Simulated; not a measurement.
# Ge8O16, r2SCAN +U: a self-consistent calculation at fixed positions

Program: an electronic-structure code (development build), plane waves with its own PAW datasets. The cell is a crystal's, with a point defect. It was generated, and needn't be a real material.

## Input

Lengths are in Å, energies in eV and positions fractional. Keys for the starting density, mixing and convergence are left out.

```yaml
crystal:
  lattice:
    - [4.46587229, 4.46587229, 0.0]
    - [-4.46587229, 4.46587229, 0.0]
    - [0.0, 0.0, 5.89495142]
  atoms:
    - { symbol: Ge, position: [0.0, 0.010141086, 0.012935059] }
    - { symbol: Ge, position: [0.0, 0.010141086, 0.487064941] }
    - { symbol: Ge, position: [0.5, 0.5, 0.0] }
    - { symbol: Ge, position: [0.5, 0.5, 0.5] }
    - { symbol: Ge, position: [0.5, 0.0, 0.25] }
    - { symbol: Ge, position: [0.5, 0.0, 0.75] }
    - { symbol: Ge, position: [0.0, 0.5, 0.25] }
    - { symbol: Ge, position: [0.0, 0.48423272, 0.75] }
    - { symbol: O, position: [0.304, 0.0, 0.0] }
    - { symbol: O, position: [0.304, 0.0, 0.5] }
    - { symbol: O, position: [0.804, 0.5, 0.0] }
    - { symbol: O, position: [0.804, 0.5, 0.5] }
    - { symbol: O, position: [0.696, 0.0, 0.0] }
    - { symbol: O, position: [0.696, 0.0, 0.5] }
    - { symbol: O, position: [0.196, 0.5, 0.0] }
    - { symbol: O, position: [0.196, 0.5, 0.5] }
    - { symbol: O, position: [0.5, 0.696, 0.25] }
    - { symbol: O, position: [0.5, 0.696, 0.75] }
    - { symbol: O, position: [0.0, 0.196, 0.25] }
    - { symbol: O, position: [0.0, 0.196, 0.75] }
    - { symbol: O, position: [0.5, 0.304, 0.25] }
    - { symbol: O, position: [0.5, 0.304, 0.75] }
    - { symbol: O, position: [0.0, 0.804, 0.25] }
    - { symbol: O, position: [0.0, 0.804, 0.75], spin: 1.0 }
kpoints:
  mp_grid: { grid: [3, 3, 3], shift: [0.5, 0.5, 0.5] }
magnetization:
  spin_polarized: true
scf:
  occupations: { method: gaussian, width: 0.0522 }
hamiltonian:
  pseudopotentials: { kind: paw }
  xc: r2scan
  hubbard:
    projectors: all-electron-ortho-atomic
    sites: [{ species: O, l: p, u_eff: 8.14 }]
basis:
  ecutwfc: 500
total_charge: 1
```

## Result

- Free energy: -43482.7600 eV per cell, -1811.7817 eV per atom (its zero depends on the PAW datasets)
- Energy extrapolated to zero smearing: -43482.7600 eV per cell
- Valence electrons: 207
- k-points at the start of the run: 8
- Spin: collinear

Electrons near each atom are the smooth valence density's integral over a sphere (radii in Å: Ge 1.40, O 0.95). The spheres may overlap, only waves up to 11 Å⁻¹ are summed, and the values aren't ionic charges. The spin moments are the program's own, from other spheres that don't overlap.

| Atom | Electrons | Spin moment, μB |
|---|---|---|
| Ge 1 | 13.92 | 0.00 |
| Ge 2 | 13.92 | 0.00 |
| Ge 3 | 13.83 | 0.00 |
| Ge 4 | 13.83 | 0.00 |
| Ge 5 | 13.82 | 0.00 |
| Ge 6 | 13.84 | 0.00 |
| Ge 7 | 13.83 | 0.00 |
| Ge 8 | 13.92 | 0.00 |
| O 9 | 5.89 | 0.01 |
| O 10 | 5.89 | 0.01 |
| O 11 | 5.88 | 0.00 |
| O 12 | 5.88 | 0.00 |
| O 13 | 5.89 | 0.01 |
| O 14 | 5.89 | 0.01 |
| O 15 | 5.88 | 0.00 |
| O 16 | 5.88 | 0.00 |
| O 17 | 5.89 | 0.00 |
| O 18 | 5.89 | 0.00 |
| O 19 | 5.97 | 0.00 |
| O 20 | 5.92 | 0.00 |
| O 21 | 5.89 | 0.00 |
| O 22 | 5.89 | 0.00 |
| O 23 | 5.89 | -0.01 |
| O 24 | 5.55 | 0.85 |

Long-wave Fourier components of the smooth valence density, as its integral over the cell times exp(-iG·r), in electrons:

| h k l | d, Å | Re | Im |
|---|---|---|---|
| 0 1 0 | 6.316 | -0.13 | -2.96 |
| 1 0 0 | 6.316 | -0.32 | 0.00 |
| 0 0 1 | 5.895 | 0.00 | -2.21 |
| 1 1 0 | 4.466 | -0.09 | -2.73 |
| 1 -1 0 | 4.466 | -0.09 | 2.73 |
| 0 1 1 | 4.309 | 1.32 | -1.84 |
| 0 1 -1 | 4.309 | -1.32 | 1.84 |
| 1 0 1 | 4.309 | 0.00 | -2.06 |
| 1 0 -1 | 4.309 | 0.00 | 2.06 |
| 1 1 1 | 3.560 | 1.18 | -1.72 |
| 1 1 -1 | 3.560 | -1.18 | 1.72 |
| 1 -1 1 | 3.560 | -1.18 | -1.72 |
| 1 -1 -1 | 3.560 | 1.18 | 1.72 |
| 0 2 0 | 3.158 | 84.7 | -0.78 |

This state isn't known to be the ground state.
